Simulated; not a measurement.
# Pt3PbGd, r2SCAN: a self-consistent calculation at fixed positions

Program: an electronic-structure code (development build), plane waves with its own PAW datasets. The cell is a known structure type with other elements put in, then strained and with its atoms displaced. It was generated, and needn't be a real material.

## Input

Lengths are in Å, energies in eV and positions fractional. Keys for the starting density, mixing and convergence are left out.

```yaml
crystal:
  lattice:
    - [4.476575, 0.081291, 0.073316]
    - [0.081291, 4.247213, 0.098526]
    - [0.092771, 0.12467, 5.428587]
  atoms:
    - { symbol: Pt, position: [0.518619, 0.514119, 0.118535] }
    - { symbol: Pb, position: [0.482944, 0.494955, 0.659512] }
    - { symbol: Pt, position: [0.008084, 0.50628, 0.487958] }
    - { symbol: Pt, position: [0.547664, 0.979128, 0.507294] }
    - { symbol: Gd, position: [0.020677, 0.012211, 0.024248] }
kpoints:
  mp_grid: { grid: [4, 4, 4], shift: [0.0, 0.0, 0.5] }
magnetization:
  spin_polarized: false
scf:
  occupations: { method: fermi_dirac }
  lower_state_search: standard
hamiltonian:
  pseudopotentials: { kind: paw }
  xc: r2scan
basis:
  ecutwfc: 500
```

## Result

- Free energy: -58868.5139 eV per cell, -11773.7028 eV per atom (its zero depends on the PAW datasets)
- Energy extrapolated to zero smearing: -58868.4210 eV per cell
- Valence electrons: 86
- k-points at the start of the run: 32
- Spin: not polarised

Electrons near each atom are the smooth valence density's integral over a sphere (radii in Å: Pt 1.40, Pb 1.40, Gd 1.40). The spheres may overlap, only waves up to 11 Å⁻¹ are summed, and the values aren't ionic charges.

| Atom | Electrons |
|---|---|
| Pt 1 | 17.10 |
| Pb 2 | 13.18 |
| Pt 3 | 17.24 |
| Pt 4 | 17.48 |
| Gd 5 | 15.73 |

Long-wave Fourier components of the smooth valence density, as its integral over the cell times exp(-iG·r), in electrons:

| h k l | d, Å | Re | Im |
|---|---|---|---|
| 0 0 1 | 5.422 | -10.8 | -3.59 |
| 1 0 0 | 4.472 | -10.2 | 2.28 |
| 0 1 0 | 4.242 | -10.6 | 2.28 |
| 1 0 1 | 3.506 | 7.83 | -5.17 |
| 0 1 1 | 3.417 | 7.83 | -1.26 |
| 1 0 -1 | 3.397 | 5.13 | -0.73 |
| 0 1 -1 | 3.270 | 6.05 | -2.73 |
| 1 1 0 | 3.135 | 6.98 | -0.55 |
| 1 -1 0 | 3.024 | 8.05 | 4.44 |
| 1 1 1 | 2.782 | 30.7 | -8.76 |
| 0 0 2 | 2.711 | 26.8 | -18.4 |
| 1 -1 -1 | 2.653 | 32.0 | -2.96 |
| 1 1 -1 | 2.650 | 33.9 | -4.23 |
| 1 -1 1 | 2.629 | 30.0 | -7.15 |

This state isn't known to be the ground state.
